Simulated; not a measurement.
# Si2Ag2Gd, a composed functional: a self-consistent calculation at fixed positions

Program: an electronic-structure code (development build), plane waves with its own PAW datasets. The cell is strained, with displaced atoms. It was generated, and needn't be a real material.

## Input

Lengths are in Å, energies in eV and positions fractional. Keys for the starting density, mixing and convergence are left out.

```yaml
crystal:
  lattice:
    - [0.031102, 4.044832, 0.024277]
    - [4.236589, 0.031102, -0.040172]
    - [2.185664, 2.00665, -5.296945]
  atoms:
    - { symbol: Si, position: [0.369025, 0.399657, 0.25942] }
    - { symbol: Si, position: [0.609985, 0.615738, 0.749436] }
    - { symbol: Ag, position: [0.778165, 0.258495, 0.492724] }
    - { symbol: Ag, position: [0.267316, 0.754316, 0.483235] }
    - { symbol: Gd, position: [0.993736, 0.008811, 0.009342] }
kpoints:
  mp_grid: { grid: [5, 5, 4], shift: [0.5, 0.5, 0.0] }
magnetization:
  spin_polarized: false
scf:
  occupations: { method: fermi_dirac }
  lower_state_search: "off"
hamiltonian:
  pseudopotentials: { kind: paw }
  xc: { exchange: { rpbe: 0.62, rpw86: 0.38 }, correlation: lda }
basis:
  ecutwfc: 420
```

## Result

- Free energy: -26074.9599 eV per cell, -5214.9920 eV per atom (its zero depends on the PAW datasets)
- Energy extrapolated to zero smearing: -26074.7547 eV per cell
- Valence electrons: 64
- k-points at the start of the run: 51
- Spin: not polarised

Electrons near each atom are the smooth valence density's integral over a sphere (radii in Å: Si 1.40, Ag 1.40, Gd 1.40). The spheres may overlap, only waves up to 11 Å⁻¹ are summed, and the values aren't ionic charges.

| Atom | Electrons |
|---|---|
| Si 1 | 3.78 |
| Si 2 | 3.55 |
| Ag 3 | 18.53 |
| Ag 4 | 18.53 |
| Gd 5 | 15.86 |

Long-wave Fourier components of the smooth valence density, as its integral over the cell times exp(-iG·r), in electrons:

| h k l | d, Å | Re | Im |
|---|---|---|---|
| 0 0 1 | 5.288 | -18.3 | -3.35 |
| 0 1 1 | 3.959 | 11.6 | -1.24 |
| 0 1 0 | 3.906 | 9.25 | -0.54 |
| 1 0 0 | 3.793 | 10.8 | 0.18 |
| 1 0 1 | 3.762 | 8.13 | -0.21 |
| 1 1 1 | 2.947 | -12.3 | 1.89 |
| 1 -1 0 | 2.903 | -12.4 | 3.76 |
| 0 1 2 | 2.736 | 9.27 | -2.02 |
| 0 1 -1 | 2.684 | 10.2 | 0.06 |
| 1 0 -1 | 2.674 | 10.4 | 1.06 |
| 0 0 2 | 2.644 | 30.3 | 2.42 |
| 1 0 2 | 2.642 | 12.6 | -0.71 |
| 1 1 2 | 2.580 | 31.0 | -1.93 |
| 1 1 0 | 2.570 | 31.1 | -4.19 |

A later search on this cell and these settings reached a state 35 meV per atom lower, so the state above isn't the ground state.
